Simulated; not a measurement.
# SnRbI6, PBE: a self-consistent calculation at fixed positions

Program: an electronic-structure code (development build), plane waves with its own PAW datasets. The cell is a crystal's, with a point defect. It was generated, and needn't be a real material.

## Input

Lengths are in Å, energies in eV and positions fractional. Keys for the starting density, mixing and convergence are left out.

```yaml
crystal:
  lattice:
    - [-0.225354, 5.841669, 5.995924]
    - [5.635233, -0.117783, 5.888353]
    - [5.700223, 5.799088, -0.182773]
  atoms:
    - { symbol: Sn, position: [0.987449, 0.003807, 0.028868] }
    - { symbol: Rb, position: [0.713565, 0.768696, 0.76304] }
    - { symbol: I, position: [0.713127, 0.302834, 0.214512] }
    - { symbol: I, position: [0.27052, 0.722474, 0.219148] }
    - { symbol: I, position: [0.314867, 0.73712, 0.775532] }
    - { symbol: I, position: [0.745571, 0.24611, 0.788866] }
    - { symbol: I, position: [0.239528, 0.21978, 0.795876] }
    - { symbol: I, position: [0.806044, 0.737346, 0.24358] }
kpoints:
  mp_grid: { grid: [3, 3, 3], shift: [0.5, 0.5, 0.0] }
magnetization:
  spin_polarized: false
scf:
  occupations: { method: fermi_dirac, width: 0.0219 }
  lower_state_search: "off"
hamiltonian:
  pseudopotentials: { kind: paw }
  xc: pbe
total_charge: -1
basis:
  ecutwfc: 420
```

## Result

- Free energy: -54369.2881 eV per cell, -6796.1610 eV per atom (its zero depends on the PAW datasets)
- Energy extrapolated to zero smearing: -54369.2859 eV per cell
- Valence electrons: 126
- k-points at the start of the run: 14
- Spin: not polarised

Electrons near each atom are the smooth valence density's integral over a sphere (radii in Å: Sn 1.40, Rb 1.40, I 1.40). The spheres may overlap, only waves up to 11 Å⁻¹ are summed, and the values aren't ionic charges.

| Atom | Electrons |
|---|---|
| Sn 1 | 12.18 |
| Rb 2 | 7.45 |
| I 3 | 15.12 |
| I 4 | 15.13 |
| I 5 | 15.13 |
| I 6 | 15.12 |
| I 7 | 15.12 |
| I 8 | 15.14 |

Long-wave Fourier components of the smooth valence density, as its integral over the cell times exp(-iG·r), in electrons:

| h k l | d, Å | Re | Im |
|---|---|---|---|
| 1 0 0 | 6.952 | 4.80 | 8.01 |
| 0 0 1 | 6.880 | 30.0 | 4.57 |
| 0 1 0 | 6.785 | 6.29 | 7.73 |
| 1 1 1 | 6.603 | 30.5 | -10.6 |
| 1 1 0 | 6.028 | 34.3 | -4.76 |
| 1 0 1 | 5.877 | 29.5 | -9.17 |
| 0 1 1 | 5.774 | 32.2 | 4.06 |
| 1 0 -1 | 4.276 | -9.48 | 7.37 |
| 0 1 -1 | 4.237 | -10.3 | -11.8 |
| 2 1 1 | 4.179 | -13.1 | 2.77 |
| 1 -1 0 | 4.178 | -7.64 | -0.87 |
| 1 2 1 | 4.070 | -9.42 | 8.49 |
| 1 1 2 | 4.062 | -5.34 | -6.25 |
| 1 1 -1 | 3.667 | 5.22 | 6.03 |

This state isn't known to be the ground state.
